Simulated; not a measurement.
# Zn6Ru2, a composed functional: a self-consistent calculation at fixed positions

Program: an electronic-structure code (development build), plane waves with its own PAW datasets. The cell is a known structure type with other elements put in, at an estimated volume. It was generated, and needn't be a real material.

## Input

Lengths are in Å, energies in eV and positions fractional. Keys for the starting density, mixing and convergence are left out.

```yaml
crystal:
  lattice:
    - [5.260611, 0.0, 0.0]
    - [-2.630306, 4.555827, 0.0]
    - [0.0, 0.0, 4.855222]
  atoms:
    - { symbol: Zn, position: [0.31, 0.0, 0.25] }
    - { symbol: Zn, position: [0.31, 0.31, 0.75] }
    - { symbol: Zn, position: [0.0, 0.31, 0.25] }
    - { symbol: Zn, position: [0.69, 0.0, 0.75] }
    - { symbol: Zn, position: [0.69, 0.69, 0.25] }
    - { symbol: Zn, position: [0.0, 0.69, 0.75] }
    - { symbol: Ru, position: [0.0, 0.0, 0.0] }
    - { symbol: Ru, position: [0.0, 0.0, 0.5] }
kpoints:
  mp_grid: { grid: [2, 2, 2], shift: [0, 0, 0] }
magnetization:
  spin_polarized: false
scf:
  occupations: { method: gaussian, width: 0.0839 }
hamiltonian:
  pseudopotentials: { kind: paw }
  xc:
    exchange: pbe
    correlation: pbe
    exx: { coeff: 0.483, omega: 0.335 }
basis:
  ecutwfc: 420
```

## Result

The hybrid ran on the mesh above. Its free energy and density were then corrected to a 4×4×4 mesh, by adding the change that a PBE run showed between the two meshes.

- Free energy: -31657.2288 eV per cell, -3957.1536 eV per atom (its zero depends on the PAW datasets)
- Valence electrons: 104
- k-points at the start of the run: 4
- Spin: not polarised

Electrons near each atom are the smooth valence density's integral over a sphere (radii in Å: Zn 1.40, Ru 1.40). The spheres may overlap, only waves up to 11 Å⁻¹ are summed, and the values aren't ionic charges.

| Atom | Electrons |
|---|---|
| Zn 1 | 12.52 |
| Zn 2 | 12.52 |
| Zn 3 | 12.52 |
| Zn 4 | 12.52 |
| Zn 5 | 12.52 |
| Zn 6 | 12.52 |
| Ru 7 | 17.57 |
| Ru 8 | 17.57 |

Long-wave Fourier components of the smooth valence density, as the integral over the cell of the density times exp(-iG·r), in electrons:

| h k l | d, Å | Re | Im |
|---|---|---|---|
| 0 1 0 | 4.556 | 31.2 | 0.00 |
| 1 0 0 | 4.556 | 31.2 | 0.00 |
| 1 -1 0 | 4.556 | 31.2 | 0.00 |
| 1 1 0 | 2.630 | -5.84 | 0.00 |
| 2 -1 0 | 2.630 | -5.84 | 0.00 |
| 1 -2 0 | 2.630 | -5.84 | 0.00 |
| 0 0 2 | 2.428 | -28.7 | 0.00 |
| 1 1 1 | 2.313 | -36.5 | 0.00 |
| 1 1 -1 | 2.313 | 36.5 | 0.00 |
| 1 -2 1 | 2.313 | -36.5 | 0.00 |
| 1 -2 -1 | 2.313 | 36.5 | 0.00 |
| 2 -1 1 | 2.313 | 36.5 | 0.00 |
| 2 -1 -1 | 2.313 | -36.5 | 0.00 |
| 0 2 0 | 2.278 | 7.45 | 0.00 |

This state isn't known to be the ground state.
